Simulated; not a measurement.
# Cs2SeC2, Hartree-Fock: a self-consistent calculation at fixed positions

Program: an electronic-structure code (development build), plane waves with its own PAW datasets. The cell is a known structure type with other elements put in, at an estimated volume. It was generated, and needn't be a real material.

## Input

Lengths are in Å, energies in eV and positions fractional. Keys for the starting density, mixing and convergence are left out.

```yaml
crystal:
  lattice:
    - [2.896545, 5.016963, 0.0]
    - [-2.896545, 5.016963, 0.0]
    - [0.0, 0.0, 5.457265]
  atoms:
    - { symbol: Cs, position: [0.3333, 0.3334, 0.2736] }
    - { symbol: Cs, position: [0.6667, 0.6666, 0.7264] }
    - { symbol: Se, position: [0.0, 0.0, 0.0] }
    - { symbol: C, position: [0.0, 0.0, 0.3811] }
    - { symbol: C, position: [0.0, 0.0, 0.6189] }
kpoints:
  mp_grid: { grid: [2, 2, 2], shift: [0, 0, 0] }
magnetization:
  spin_polarized: false
scf:
  occupations: { method: fermi_dirac, width: 0.0225 }
hamiltonian:
  pseudopotentials: { kind: paw }
  xc: hf
basis:
  ecutwfc: 420
```

## Result

The hybrid ran on the mesh above. Its free energy and density were then corrected to a 4×4×4 mesh, by adding the change that a PBE run showed between the two meshes.

- Free energy: -17131.8271 eV per cell, -3426.3654 eV per atom (its zero depends on the PAW datasets)
- Valence electrons: 42
- k-points at the start of the run: 6
- Spin: not polarised

Electrons near each atom are the smooth valence density's integral over a sphere (radii in Å: Cs 1.40, Se 1.40, C 1.06). The spheres may overlap, only waves up to 11 Å⁻¹ are summed, and the values aren't ionic charges.

| Atom | Electrons |
|---|---|
| Cs 1 | 6.68 |
| Cs 2 | 6.68 |
| Se 3 | 15.18 |
| C 4 | 4.17 |
| C 5 | 4.17 |

Long-wave Fourier components of the smooth valence density, as its integral over the cell times exp(-iG·r), in electrons:

| h k l | d, Å | Re | Im |
|---|---|---|---|
| 0 0 1 | 5.457 | 7.26 | 0.00 |
| 0 1 0 | 5.017 | 14.9 | 0.00 |
| 1 1 0 | 5.017 | 15.0 | 0.00 |
| 1 0 0 | 5.017 | 15.0 | 0.00 |
| 0 1 1 | 3.693 | 1.41 | 0.00 |
| 0 1 -1 | 3.693 | 16.0 | 0.00 |
| 1 0 1 | 3.693 | 1.41 | 0.00 |
| 1 0 -1 | 3.693 | 16.0 | 0.00 |
| 1 1 1 | 3.693 | 16.0 | 0.00 |
| 1 1 -1 | 3.693 | 1.41 | 0.00 |
| 1 2 0 | 2.897 | 20.3 | 0.00 |
| 1 -1 0 | 2.897 | 20.3 | 0.00 |
| 2 1 0 | 2.897 | 20.3 | 0.00 |
| 0 0 2 | 2.729 | 6.55 | 0.00 |

This state isn't known to be the ground state.
